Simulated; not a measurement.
# BeAu, PBE: a self-consistent calculation at fixed positions

Program: an electronic-structure code (development build), plane waves with its own PAW datasets. The cell is a known structure type with other elements put in, at an estimated volume. It was generated, and needn't be a real material.

## Input

Lengths are in Å, energies in eV and positions fractional. Keys for the starting density, mixing and convergence are left out.

```yaml
crystal:
  lattice:
    - [2.956882, 0.0, 0.0]
    - [0.0, 2.956882, 0.0]
    - [0.0, 0.0, 2.956882]
  atoms:
    - { symbol: Be, position: [0.0, 0.0, 0.0] }
    - { symbol: Au, position: [0.5, 0.5, 0.5] }
kpoints:
  mp_grid: { grid: [6, 6, 6], shift: [0.5, 0.5, 0.5] }
magnetization:
  spin_polarized: false
scf:
  occupations: { method: fermi_dirac, width: 0.0112 }
  lower_state_search: "off"
hamiltonian:
  pseudopotentials: { kind: paw }
  xc: pbe
basis:
  ecutwfc: 420
```

## Result

- Free energy: -13242.3503 eV per cell, -6621.1752 eV per atom (its zero depends on the PAW datasets)
- Energy extrapolated to zero smearing: -13242.3498 eV per cell
- Valence electrons: 21
- k-points at the start of the run: 10
- Spin: not polarised

Electrons near each atom are the smooth valence density's integral over a sphere (radii in Å: Be 1.31, Au 1.40). The spheres may overlap, only waves up to 11 Å⁻¹ are summed, and the values aren't ionic charges.

| Atom | Electrons |
|---|---|
| Be 1 | 1.91 |
| Au 2 | 18.03 |

Long-wave Fourier components of the smooth valence density, as the integral over the cell of the density times exp(-iG·r), in electrons:

| h k l | d, Å | Re | Im |
|---|---|---|---|
| 0 0 1 | 2.957 | -11.0 | 0.00 |
| 0 1 0 | 2.957 | -11.0 | 0.00 |
| 1 0 0 | 2.957 | -11.0 | 0.00 |
| 0 1 1 | 2.091 | 7.58 | 0.00 |
| 0 1 -1 | 2.091 | 7.58 | 0.00 |
| 1 0 1 | 2.091 | 7.58 | 0.00 |
| 1 0 -1 | 2.091 | 7.58 | 0.00 |
| 1 1 0 | 2.091 | 7.58 | 0.00 |
| 1 -1 0 | 2.091 | 7.58 | 0.00 |
| 1 1 1 | 1.707 | -5.24 | 0.00 |
| 1 1 -1 | 1.707 | -5.24 | 0.00 |
| 1 -1 1 | 1.707 | -5.24 | 0.00 |
| 1 -1 -1 | 1.707 | -5.24 | 0.00 |
| 0 0 2 | 1.478 | 3.57 | 0.00 |

This state isn't known to be the ground state.
